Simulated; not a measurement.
# Eu2Pd2Cd2S8, r2SCAN: a self-consistent calculation at fixed positions

Program: an electronic-structure code (development build), plane waves with its own PAW datasets. The cell is a known structure type with other elements put in, then strained and with its atoms displaced. It was generated, and needn't be a real material.

## Input

Lengths are in Å, energies in eV and positions fractional. Keys for the starting density, mixing and convergence are left out.

```yaml
crystal:
  lattice:
    - [-9.755155, 0.088982, -0.013224]
    - [0.048241, -4.920272, 3.021598]
    - [-0.039957, 4.991752, 3.134701]
  atoms:
    - { symbol: Eu, position: [0.993087, 0.998182, 0.978327] }
    - { symbol: Eu, position: [0.480321, 0.00469, 0.021841] }
    - { symbol: Pd, position: [0.758805, 0.710859, 0.275732] }
    - { symbol: Pd, position: [0.25459, 0.291801, 0.738176] }
    - { symbol: Cd, position: [0.757448, 0.400247, 0.729817] }
    - { symbol: Cd, position: [0.252656, 0.726109, 0.391965] }
    - { symbol: S, position: [0.911512, 0.532681, 0.077463] }
    - { symbol: S, position: [0.075815, 0.082279, 0.524462] }
    - { symbol: S, position: [0.573422, 0.534655, 0.060473] }
    - { symbol: S, position: [0.425343, 0.084049, 0.565966] }
    - { symbol: S, position: [0.752176, 0.095809, 0.264923] }
    - { symbol: S, position: [0.253464, 0.316252, 0.116782] }
    - { symbol: S, position: [0.747713, 0.826685, 0.712336] }
    - { symbol: S, position: [0.254458, 0.691361, 0.798825] }
kpoints:
  mp_grid: { grid: [2, 4, 4], shift: [0.5, 0.0, 0.0] }
magnetization:
  spin_polarized: false
scf:
  occupations: { method: cold, width: 0.057 }
hamiltonian:
  pseudopotentials: { kind: paw }
  xc: r2scan
basis:
  ecutwfc: 500
```

## Result

- Free energy: -55307.3400 eV per cell, -3950.5243 eV per atom (its zero depends on the PAW datasets)
- Energy extrapolated to zero smearing: -55307.3400 eV per cell
- Valence electrons: 158
- k-points at the start of the run: 16
- Spin: not polarised

Electrons near each atom are the smooth valence density's integral over a sphere (radii in Å: Eu 1.40, Pd 1.40, Cd 1.40, S 1.32). The spheres may overlap, only waves up to 11 Å⁻¹ are summed, and the values aren't ionic charges.

| Atom | Electrons |
|---|---|
| Eu 1 | 14.61 |
| Eu 2 | 14.62 |
| Pd 3 | 18.16 |
| Pd 4 | 18.15 |
| Cd 5 | 18.89 |
| Cd 6 | 19.04 |
| S 7 | 6.11 |
| S 8 | 5.46 |
| S 9 | 5.47 |
| S 10 | 5.66 |
| S 11 | 5.45 |
| S 12 | 5.71 |
| S 13 | 5.43 |
| S 14 | 5.57 |

Long-wave Fourier components of the smooth valence density, as its integral over the cell times exp(-iG·r), in electrons:

| h k l | d, Å | Re | Im |
|---|---|---|---|
| 1 0 0 | 9.754 | 0.57 | -0.95 |
| 0 0 1 | 5.283 | 10.5 | 6.36 |
| 0 1 0 | 5.175 | 4.14 | 5.60 |
| 0 1 -1 | 4.954 | -25.3 | -1.34 |
| 2 0 0 | 4.877 | -45.7 | 9.85 |
| 1 0 1 | 4.659 | 5.50 | 11.9 |
| 1 0 -1 | 4.632 | -6.76 | 8.36 |
| 1 -1 0 | 4.594 | 6.22 | -11.1 |
| 1 1 0 | 4.549 | -6.62 | -9.51 |
| 1 -1 1 | 4.450 | 17.9 | 1.94 |
| 1 1 -1 | 4.385 | -18.2 | -1.64 |
| 2 0 1 | 3.596 | 34.6 | -3.45 |
| 2 0 -1 | 3.571 | 35.1 | 10.2 |
| 2 -1 0 | 3.571 | 40.7 | 10.1 |

This state isn't known to be the ground state.
